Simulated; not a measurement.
# Sb3Na4, PBE: a self-consistent calculation at fixed positions

Program: an electronic-structure code (development build), plane waves with its own PAW datasets. The cell is a known structure type with other elements put in, then strained and with its atoms displaced. It was generated, and needn't be a real material.

## Input

Lengths are in Å, energies in eV and positions fractional. Keys for the starting density, mixing and convergence are left out.

```yaml
crystal:
  lattice:
    - [4.023845, -0.007565, -0.092298]
    - [-2.018474, 3.507577, 0.105591]
    - [-2.311773, 1.393077, 13.159289]
  atoms:
    - { symbol: Sb, position: [0.3516, 0.568267, 0.290959] }
    - { symbol: Sb, position: [0.576006, 0.472503, 0.718677] }
    - { symbol: Na, position: [0.168474, 0.85119, 0.454398] }
    - { symbol: Na, position: [0.84408, 0.16585, 0.569781] }
    - { symbol: Sb, position: [0.048309, 0.017483, 0.007458] }
    - { symbol: Na, position: [0.263964, 0.707273, 0.847518] }
    - { symbol: Na, position: [0.719882, 0.276428, 0.15041] }
kpoints:
  mp_grid: { grid: [5, 5, 2], shift: [0.5, 0.5, 0.5] }
magnetization:
  spin_polarized: false
scf:
  occupations: { method: fermi_dirac }
  lower_state_search: "off"
hamiltonian:
  pseudopotentials: { kind: paw }
  xc: pbe
basis:
  ecutwfc: 420
```

## Result

- Free energy: -25397.7672 eV per cell, -3628.2525 eV per atom (its zero depends on the PAW datasets)
- Energy extrapolated to zero smearing: -25397.6821 eV per cell
- Valence electrons: 81
- k-points at the start of the run: 25
- Spin: not polarised

Electrons near each atom are the smooth valence density's integral over a sphere (radii in Å: Sb 1.40, Na 1.40). The spheres may overlap, only waves up to 11 Å⁻¹ are summed, and the values aren't ionic charges.

| Atom | Electrons |
|---|---|
| Sb 1 | 12.99 |
| Sb 2 | 13.05 |
| Na 3 | 8.32 |
| Na 4 | 8.36 |
| Sb 5 | 12.98 |
| Na 6 | 8.44 |
| Na 7 | 8.47 |

Long-wave Fourier components of the smooth valence density, as its integral over the cell times exp(-iG·r), in electrons:

| h k l | d, Å | Re | Im |
|---|---|---|---|
| 0 0 1 | 13.078 | 1.83 | 0.84 |
| 0 0 2 | 6.539 | -3.85 | -1.73 |
| 0 0 3 | 4.359 | 4.33 | -1.62 |
| 1 -1 -1 | 3.495 | -1.29 | -7.66 |
| 0 1 0 | 3.478 | -4.35 | 0.78 |
| 0 1 1 | 3.468 | 3.79 | -3.51 |
| 1 0 0 | 3.463 | 0.09 | -6.77 |
| 1 0 -1 | 3.443 | 9.91 | 0.92 |
| 1 -1 0 | 3.404 | 0.57 | 1.71 |
| 1 -1 -2 | 3.349 | 4.01 | -4.01 |
| 0 0 4 | 3.269 | 11.3 | -3.88 |
| 0 1 -1 | 3.264 | 6.23 | -0.29 |
| 1 0 1 | 3.259 | -0.43 | -3.14 |
| 0 1 2 | 3.239 | 9.06 | -4.80 |

This state isn't known to be the ground state.
